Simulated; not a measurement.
# PY, r2SCAN: a self-consistent calculation at fixed positions

Program: an electronic-structure code (development build), plane waves with its own PAW datasets. The cell is a known structure type with other elements put in, at an estimated volume, with no exact symmetry. It was generated, and needn't be a real material.

## Input

Lengths are in Å, energies in eV and positions fractional. Keys for the starting density, mixing and convergence are left out.

```yaml
crystal:
  lattice:
    - [-0.0061534, 2.83514405, 2.84833473]
    - [2.83231663, -0.0007806, 2.84296193]
    - [2.83756529, 2.83501991, -0.00602926]
  atoms:
    - { symbol: P, position: [0.939069, 0.021399, 0.91146] }
    - { symbol: "Y", position: [0.492394, 0.443054, 0.526688] }
kpoints:
  mp_grid: { grid: [6, 6, 6], shift: [0.0, 0.0, 0.0] }
magnetization:
  spin_polarized: false
scf:
  occupations: { method: fermi_dirac }
  lower_state_search: "off"
hamiltonian:
  pseudopotentials: { kind: paw }
  xc: r2scan
basis:
  ecutwfc: 500
```

## Result

- Free energy: -4621.8314 eV per cell, -2310.9157 eV per atom (its zero depends on the PAW datasets)
- Energy extrapolated to zero smearing: -4621.8309 eV per cell
- Valence electrons: 16
- k-points at the start of the run: 112
- Spin: not polarised

Electrons near each atom are the smooth valence density's integral over a sphere (radii in Å: P 1.39, Y 1.40). The spheres may overlap, only waves up to 11 Å⁻¹ are summed, and the values aren't ionic charges.

| Atom | Electrons |
|---|---|
| P 1 | 4.79 |
| Y 2 | 8.98 |

Long-wave Fourier components of the smooth valence density, as its integral over the cell times exp(-iG·r), in electrons:

| h k l | d, Å | Re | Im |
|---|---|---|---|
| 1 0 0 | 3.285 | -3.67 | 0.59 |
| 0 0 1 | 3.284 | -3.79 | 2.21 |
| 0 1 0 | 3.276 | -3.16 | -2.35 |
| 1 1 1 | 3.275 | -4.06 | 0.29 |
| 1 1 0 | 2.849 | 6.19 | 2.36 |
| 0 1 1 | 2.838 | 6.35 | 1.63 |
| 1 0 1 | 2.836 | 5.71 | 0.79 |
| 1 0 -1 | 2.015 | 3.15 | 0.56 |
| 0 1 -1 | 2.010 | 2.68 | 1.22 |
| 2 1 1 | 2.009 | 2.80 | 1.08 |
| 1 2 1 | 2.006 | 2.62 | 1.80 |
| 1 -1 0 | 2.006 | 2.91 | -0.70 |
| 1 1 2 | 2.006 | 2.87 | 0.49 |
| 1 1 -1 | 1.718 | -1.78 | -1.11 |

This state isn't known to be the ground state.
